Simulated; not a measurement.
# I4Te4, RPBE with spin-orbit coupling: a self-consistent calculation at fixed positions

Program: an electronic-structure code (development build), plane waves with its own PAW datasets. The cell is strained, with displaced atoms. It was generated, and needn't be a real material.

## Input

Lengths are in Å, energies in eV and positions fractional. Keys for the starting density, mixing and convergence are left out.

```yaml
crystal:
  lattice:
    - [0.09414, 4.221262, -0.028182]
    - [8.026805, -1.93749, 0.10073]
    - [-0.363021, 2.167759, -9.754744]
  atoms:
    - { symbol: I, position: [0.629546, 0.1297, 0.822135] }
    - { symbol: I, position: [0.323931, 0.8842, 0.201811] }
    - { symbol: Te, position: [0.922699, 0.689921, 0.829969] }
    - { symbol: Te, position: [0.063564, 0.295928, 0.164929] }
    - { symbol: I, position: [0.118132, 0.787507, 0.551484] }
    - { symbol: I, position: [0.88797, 0.225241, 0.457717] }
    - { symbol: Te, position: [0.292065, 0.414019, 0.809373] }
    - { symbol: Te, position: [0.679236, 0.555439, 0.176249] }
kpoints:
  mp_grid: { grid: [5, 3, 2], shift: [0.0, 0.0, 0.5] }
magnetization:
  noncollinear: true
  spin_orbit: true
scf:
  occupations: { method: fermi_dirac }
hamiltonian:
  pseudopotentials: { kind: paw_fr }
  xc: rpbe
basis:
  ecutwfc: 420
```

## Result

- Free energy: -58066.7027 eV per cell, -7258.3378 eV per atom (its zero depends on the PAW datasets)
- Energy extrapolated to zero smearing: -58066.6901 eV per cell
- Valence electrons: 132
- k-points at the start of the run: 15
- Spin: spinor wavefunctions, with every site's spin moment under 0.01 μB

Electrons near each atom are the smooth valence density's integral over a sphere (radii in Å: I 1.40, Te 1.40). The spheres may overlap, only waves up to 11 Å⁻¹ are summed, and the values aren't ionic charges.

| Atom | Electrons |
|---|---|
| I 1 | 15.03 |
| I 2 | 15.01 |
| Te 3 | 13.91 |
| Te 4 | 13.88 |
| I 5 | 15.00 |
| I 6 | 14.99 |
| Te 7 | 13.89 |
| Te 8 | 13.90 |

Long-wave Fourier components of the smooth valence density, as its integral over the cell times exp(-iG·r), in electrons:

| h k l | d, Å | Re | Im |
|---|---|---|---|
| 0 0 1 | 9.735 | 8.06 | 0.77 |
| 0 1 0 | 8.057 | -7.27 | -4.11 |
| 0 1 -1 | 6.376 | -11.3 | -0.88 |
| 0 1 1 | 6.051 | -13.1 | -3.77 |
| 0 0 2 | 4.867 | -26.4 | -0.26 |
| 0 1 -2 | 4.268 | -5.55 | -2.57 |
| 0 1 2 | 4.072 | 22.6 | 1.16 |
| 1 0 0 | 4.036 | 17.2 | -2.25 |
| 1 0 1 | 4.036 | -19.1 | 1.26 |
| 0 2 0 | 4.029 | -25.7 | 2.99 |
| 1 -1 1 | 3.974 | 17.8 | -1.68 |
| 1 -1 0 | 3.932 | -17.2 | -4.91 |
| 0 2 -1 | 3.794 | 2.45 | 0.73 |
| 0 2 1 | 3.654 | 33.4 | -7.49 |

This state isn't known to be the ground state.
